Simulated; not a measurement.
# YbSe, r2SCAN: a self-consistent calculation at fixed positions

Program: an electronic-structure code (development build), plane waves with its own PAW datasets. The cell is strained, with displaced atoms. It was generated, and needn't be a real material.

## Input

Lengths are in Å, energies in eV and positions fractional. Keys for the starting density, mixing and convergence are left out.

```yaml
crystal:
  lattice:
    - [0.016796, 3.011807, 3.056776]
    - [3.001766, 0.016799, 3.056773]
    - [2.940052, 2.950089, 0.078514]
  atoms:
    - { symbol: Yb, position: [0.089505, 0.953363, 0.934257] }
    - { symbol: Se, position: [0.421302, 0.480995, 0.617966] }
kpoints:
  mp_grid: { grid: [5, 5, 5], shift: [0.5, 0.0, 0.0] }
magnetization:
  spin_polarized: false
scf:
  occupations: { method: fermi_dirac }
  lower_state_search: standard
hamiltonian:
  pseudopotentials: { kind: paw }
  xc: r2scan
basis:
  ecutwfc: 500
```

## Result

- Free energy: -19287.3011 eV per cell, -9643.6505 eV per atom (its zero depends on the PAW datasets)
- Energy extrapolated to zero smearing: -19287.2947 eV per cell
- Valence electrons: 40
- k-points at the start of the run: 63
- Spin: not polarised

Electrons near each atom are the smooth valence density's integral over a sphere (radii in Å: Yb 1.40, Se 1.40). The spheres may overlap, only waves up to 11 Å⁻¹ are summed, and the values aren't ionic charges.

| Atom | Electrons |
|---|---|
| Yb 1 | 22.25 |
| Se 2 | 15.36 |

Long-wave Fourier components of the smooth valence density, as its integral over the cell times exp(-iG·r), in electrons:

| h k l | d, Å | Re | Im |
|---|---|---|---|
| 1 1 1 | 3.487 | 5.74 | 4.10 |
| 0 1 0 | 3.463 | 5.15 | 3.73 |
| 1 0 0 | 3.462 | 4.54 | -15.2 |
| 0 0 1 | 3.368 | 7.44 | 15.1 |
| 1 1 0 | 3.016 | 25.0 | 1.93 |
| 1 0 1 | 2.971 | 26.9 | -5.11 |
| 0 1 1 | 2.962 | 21.2 | 4.27 |
| 2 1 1 | 2.145 | 19.5 | -2.25 |
| 1 2 1 | 2.142 | 19.9 | 5.32 |
| 1 -1 0 | 2.114 | 15.9 | -6.56 |
| 0 1 -1 | 2.089 | 17.8 | 4.64 |
| 1 0 -1 | 2.086 | 9.68 | -2.76 |
| 1 1 2 | 2.081 | 15.8 | 0.45 |
| 2 2 1 | 1.837 | 4.58 | -4.62 |

This state isn't known to be the ground state.
